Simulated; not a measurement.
# Os4B8, revPBE: a self-consistent calculation at fixed positions

Program: an electronic-structure code (development build), plane waves with its own PAW datasets. The cell is a slab in vacuum. It was generated, and needn't be a real material.

## Input

Lengths are in Å, energies in eV and positions fractional. Keys for the starting density, mixing and convergence are left out.

```yaml
crystal:
  lattice:
    - [5.06006, 0.0, 0.0]
    - [0.117771, 4.623314, 0.0]
    - [0.0, 0.0, 20.96709486]
  atoms:
    - { symbol: Os, position: [0.049332, 0.242844, 0.43048554] }
    - { symbol: Os, position: [0.673993, 0.221947, 0.5456015] }
    - { symbol: Os, position: [0.612154, 0.723791, 0.45855384] }
    - { symbol: Os, position: [0.296887, 0.731397, 0.56761152] }
    - { symbol: B, position: [0.331363, 0.02064, 0.49289806] }
    - { symbol: B, position: [0.026841, 0.018199, 0.59150118] }
    - { symbol: B, position: [0.325307, 0.446752, 0.48702482] }
    - { symbol: B, position: [0.964242, 0.3776, 0.59460287] }
    - { symbol: B, position: [0.323051, 0.543958, 0.40644678] }
    - { symbol: B, position: [0.976774, 0.530901, 0.50690958] }
    - { symbol: B, position: [0.358299, 0.934012, 0.40539713] }
    - { symbol: B, position: [0.970361, 0.952948, 0.51486282] }
kpoints:
  mp_grid: { grid: [4, 4, 1], shift: [0.5, 0.5, 0.0] }
magnetization:
  spin_polarized: false
scf:
  occupations: { method: fermi_dirac }
  lower_state_search: "off"
hamiltonian:
  pseudopotentials: { kind: paw }
  xc: revpbe
efield:
  axis: 3
  dipole_correction: true
basis:
  ecutwfc: 420
```

## Result

- Free energy: -46820.9669 eV per cell, -3901.7472 eV per atom (its zero depends on the PAW datasets)
- Energy extrapolated to zero smearing: -46820.8969 eV per cell
- Valence electrons: 88
- k-points at the start of the run: 8
- Spin: not polarised

Electrons near each atom are the smooth valence density's integral over a sphere (radii in Å: Os 1.40, B 1.15). The spheres may overlap, only waves up to 11 Å⁻¹ are summed, and the values aren't ionic charges.

| Atom | Electrons |
|---|---|
| Os 1 | 15.25 |
| Os 2 | 15.26 |
| Os 3 | 15.49 |
| Os 4 | 15.23 |
| B 5 | 3.49 |
| B 6 | 3.37 |
| B 7 | 3.64 |
| B 8 | 3.05 |
| B 9 | 3.20 |
| B 10 | 3.24 |
| B 11 | 3.14 |
| B 12 | 3.48 |

Long-wave Fourier components of the smooth valence density, as the integral over the cell of the density times exp(-iG·r), in electrons:

| h k l | d, Å | Re | Im |
|---|---|---|---|
| 0 0 1 | 20.967 | -80.6 | 0.23 |
| 0 0 2 | 10.483 | 61.0 | -0.48 |
| 0 0 3 | 6.989 | -35.4 | 0.71 |
| 0 0 4 | 5.242 | 10.5 | -0.86 |
| 1 0 0 | 5.058 | -2.90 | -3.42 |
| 1 0 1 | 4.917 | 3.30 | 0.42 |
| 1 0 -1 | 4.917 | 3.61 | 3.62 |
| 0 1 0 | 4.623 | -0.19 | -0.26 |
| 1 0 2 | 4.556 | -4.82 | 4.78 |
| 1 0 -2 | 4.556 | -4.84 | -1.66 |
| 0 1 1 | 4.515 | -1.77 | 0.92 |
| 0 1 -1 | 4.515 | 2.19 | -0.80 |
| 0 1 2 | 4.230 | 2.90 | -1.14 |
| 0 1 -2 | 4.230 | -3.39 | 2.06 |

This state isn't known to be the ground state.
